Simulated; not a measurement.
# SbFe2Cl2, a composed functional: a self-consistent calculation at fixed positions

Program: an electronic-structure code (development build), plane waves with its own PAW datasets. The cell is a known structure type with other elements put in, at an estimated volume. It was generated, and needn't be a real material.

## Input

Lengths are in Å, energies in eV and positions fractional. Keys for the starting density, mixing and convergence are left out.

```yaml
crystal:
  lattice:
    - [4.188324, 4.188324, 0.0]
    - [4.188324, -4.188324, 0.0]
    - [0.0, 0.0, -4.188324]
  atoms:
    - { symbol: Sb, position: [0.0, 0.0, 0.0] }
    - { symbol: Fe, position: [0.25, 0.75, 0.0] }
    - { symbol: Fe, position: [0.75, 0.25, 0.0] }
    - { symbol: Cl, position: [0.25, 0.25, 0.5] }
    - { symbol: Cl, position: [0.75, 0.75, 0.5] }
kpoints:
  mp_grid: { grid: [3, 3, 4], shift: [0.5, 0.5, 0.0] }
magnetization:
  spin_polarized: false
scf:
  occupations: { method: fermi_dirac }
  lower_state_search: "off"
hamiltonian:
  pseudopotentials: { kind: paw }
  xc: { exchange: { b88: 0.58, rpw86: 0.42 }, correlation: lyp }
basis:
  ecutwfc: 420
```

## Result

- Free energy: -17677.1453 eV per cell, -3535.4291 eV per atom (its zero depends on the PAW datasets)
- Energy extrapolated to zero smearing: -17676.8291 eV per cell
- Valence electrons: 61
- k-points at the start of the run: 12
- Spin: not polarised

Electrons near each atom are the smooth valence density's integral over a sphere (radii in Å: Sb 1.40, Fe 1.40, Cl 1.28). The spheres may overlap, only waves up to 11 Å⁻¹ are summed, and the values aren't ionic charges.

| Atom | Electrons |
|---|---|
| Sb 1 | 13.61 |
| Fe 2 | 15.48 |
| Fe 3 | 15.48 |
| Cl 4 | 6.12 |
| Cl 5 | 6.12 |

Long-wave Fourier components of the smooth valence density, as its integral over the cell times exp(-iG·r), in electrons:

| h k l | d, Å | Re | Im |
|---|---|---|---|
| 0 1 0 | 5.923 | 12.8 | 0.00 |
| 1 0 0 | 5.923 | 12.8 | 0.00 |
| 0 0 1 | 4.188 | 27.4 | 0.00 |
| 1 1 0 | 4.188 | 27.5 | 0.00 |
| 1 -1 0 | 4.188 | -5.57 | 0.00 |
| 0 1 1 | 3.420 | 10.1 | 0.00 |
| 0 1 -1 | 3.420 | 10.1 | 0.00 |
| 1 0 1 | 3.420 | 10.1 | 0.00 |
| 1 0 -1 | 3.420 | 10.1 | 0.00 |
| 0 2 0 | 2.962 | -20.9 | 0.00 |
| 1 1 1 | 2.962 | 38.6 | 0.00 |
| 1 1 -1 | 2.962 | 38.6 | 0.00 |
| 1 -1 1 | 2.962 | -20.9 | 0.00 |
| 1 -1 -1 | 2.962 | -20.9 | 0.00 |

This state isn't known to be the ground state.
